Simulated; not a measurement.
# As4Hg2Ni8, r2SCAN: a self-consistent calculation at fixed positions

Program: an electronic-structure code (development build), plane waves with its own PAW datasets. The cell is a known structure type with other elements put in, at an estimated volume. It was generated, and needn't be a real material.

## Input

Lengths are in Å, energies in eV and positions fractional. Keys for the starting density, mixing and convergence are left out.

```yaml
crystal:
  lattice:
    - [7.332888, 0.0, 0.0]
    - [0.0, 7.332888, 0.0]
    - [0.0, 0.0, 3.818057]
  atoms:
    - { symbol: As, position: [0.216, 0.784, 0.0] }
    - { symbol: As, position: [0.716, 0.716, 0.5] }
    - { symbol: As, position: [0.784, 0.216, 0.0] }
    - { symbol: As, position: [0.284, 0.284, 0.5] }
    - { symbol: Hg, position: [0.0, 0.0, 0.5] }
    - { symbol: Hg, position: [0.5, 0.5, 0.0] }
    - { symbol: Ni, position: [0.3482, 0.0926, 0.0] }
    - { symbol: Ni, position: [0.4074, 0.8482, 0.5] }
    - { symbol: Ni, position: [0.6518, 0.9074, 0.0] }
    - { symbol: Ni, position: [0.5926, 0.1518, 0.5] }
    - { symbol: Ni, position: [0.8482, 0.4074, 0.5] }
    - { symbol: Ni, position: [0.9074, 0.6518, 0.0] }
    - { symbol: Ni, position: [0.1518, 0.5926, 0.5] }
    - { symbol: Ni, position: [0.0926, 0.3482, 0.0] }
kpoints:
  mp_grid: { grid: [3, 3, 5], shift: [0.5, 0.5, 0.5] }
magnetization:
  spin_polarized: false
scf:
  occupations: { method: fermi_dirac }
  lower_state_search: "off"
hamiltonian:
  pseudopotentials: { kind: paw }
  xc: r2scan
basis:
  ecutwfc: 500
```

## Result

- Free energy: -93875.9619 eV per cell, -6705.4259 eV per atom (its zero depends on the PAW datasets)
- Energy extrapolated to zero smearing: -93875.8191 eV per cell
- Valence electrons: 244
- k-points at the start of the run: 9
- Spin: not polarised

Electrons near each atom are the smooth valence density's integral over a sphere (radii in Å: As 1.40, Hg 1.40, Ni 1.38). The spheres may overlap, only waves up to 11 Å⁻¹ are summed, and the values aren't ionic charges.

| Atom | Electrons |
|---|---|
| As 1 | 14.30 |
| As 2 | 14.30 |
| As 3 | 14.30 |
| As 4 | 14.30 |
| Hg 5 | 18.60 |
| Hg 6 | 18.60 |
| Ni 7 | 17.77 |
| Ni 8 | 17.77 |
| Ni 9 | 17.77 |
| Ni 10 | 17.77 |
| Ni 11 | 17.77 |
| Ni 12 | 17.77 |
| Ni 13 | 17.77 |
| Ni 14 | 17.77 |

Long-wave Fourier components of the smooth valence density, as its integral over the cell times exp(-iG·r), in electrons:

| h k l | d, Å | Re | Im |
|---|---|---|---|
| 1 1 0 | 5.185 | -26.9 | 0.00 |
| 1 -1 0 | 5.185 | -26.9 | 0.00 |
| 0 2 0 | 3.666 | -8.17 | 0.00 |
| 2 0 0 | 3.666 | -8.17 | 0.00 |
| 0 1 1 | 3.386 | -3.45 | 0.00 |
| 0 1 -1 | 3.386 | -3.45 | 0.00 |
| 1 0 1 | 3.386 | -3.45 | 0.00 |
| 1 0 -1 | 3.386 | -3.45 | 0.00 |
| 1 2 0 | 3.279 | 4.02 | 0.00 |
| 1 -2 0 | 3.279 | -4.02 | 0.00 |
| 2 1 0 | 3.279 | 4.02 | 0.00 |
| 2 -1 0 | 3.279 | -4.02 | 0.00 |
| 1 1 1 | 3.075 | -10.6 | 0.00 |
| 1 1 -1 | 3.075 | -10.6 | 0.00 |

This state isn't known to be the ground state.
